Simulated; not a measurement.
# In4Au2Ca2, PBE: a self-consistent calculation at fixed positions

Program: an electronic-structure code (development build), plane waves with its own PAW datasets. The cell is strained, with displaced atoms. It was generated, and needn't be a real material.

## Input

Lengths are in Å, energies in eV and positions fractional. Keys for the starting density, mixing and convergence are left out.

```yaml
crystal:
  lattice:
    - [4.532751, 0.03327, 0.011639]
    - [2.227196, -5.329522, -0.014709]
    - [-0.019376, -0.02902, -7.587027]
  atoms:
    - { symbol: In, position: [0.35477, 0.277394, 0.930875] }
    - { symbol: In, position: [0.640384, 0.740592, 0.45991] }
    - { symbol: In, position: [0.624126, 0.723489, 0.040594] }
    - { symbol: In, position: [0.348404, 0.254179, 0.555406] }
    - { symbol: Au, position: [0.814627, 0.426261, 0.741823] }
    - { symbol: Au, position: [0.215467, 0.579952, 0.256793] }
    - { symbol: Ca, position: [0.064391, 0.864802, 0.741165] }
    - { symbol: Ca, position: [0.94405, 0.165101, 0.247267] }
kpoints:
  mp_grid: { grid: [4, 4, 3], shift: [0.5, 0.0, 0.5] }
magnetization:
  spin_polarized: false
scf:
  occupations: { method: fermi_dirac }
  lower_state_search: "off"
hamiltonian:
  pseudopotentials: { kind: paw }
  xc: pbe
basis:
  ecutwfc: 420
```

## Result

- Free energy: -52327.5650 eV per cell, -6540.9456 eV per atom (its zero depends on the PAW datasets)
- Energy extrapolated to zero smearing: -52327.5268 eV per cell
- Valence electrons: 110
- k-points at the start of the run: 24
- Spin: not polarised

Electrons near each atom are the smooth valence density's integral over a sphere (radii in Å: In 1.40, Au 1.40, Ca 1.40). The spheres may overlap, only waves up to 11 Å⁻¹ are summed, and the values aren't ionic charges.

| Atom | Electrons |
|---|---|
| In 1 | 11.56 |
| In 2 | 11.57 |
| In 3 | 11.51 |
| In 4 | 11.61 |
| Au 5 | 18.02 |
| Au 6 | 17.90 |
| Ca 7 | 8.48 |
| Ca 8 | 8.44 |

Long-wave Fourier components of the smooth valence density, as its integral over the cell times exp(-iG·r), in electrons:

| h k l | d, Å | Re | Im |
|---|---|---|---|
| 0 0 1 | 7.587 | -2.39 | 3.03 |
| 0 1 0 | 5.346 | -23.9 | -0.31 |
| 0 1 1 | 4.386 | 13.3 | 0.57 |
| 0 1 -1 | 4.354 | -15.7 | -0.67 |
| 1 0 0 | 4.195 | -2.25 | -2.47 |
| 1 1 0 | 4.151 | -9.82 | -3.49 |
| 0 0 2 | 3.793 | -12.4 | -0.16 |
| 1 0 -1 | 3.683 | 11.1 | -1.35 |
| 1 0 1 | 3.659 | -13.8 | 1.22 |
| 1 1 -1 | 3.644 | -9.77 | 3.90 |
| 1 1 1 | 3.639 | 14.0 | -4.55 |
| 0 1 2 | 3.105 | 12.2 | 2.01 |
| 0 1 -2 | 3.083 | 11.9 | 3.57 |
| 1 0 -2 | 2.824 | -33.1 | 3.34 |

This state isn't known to be the ground state.
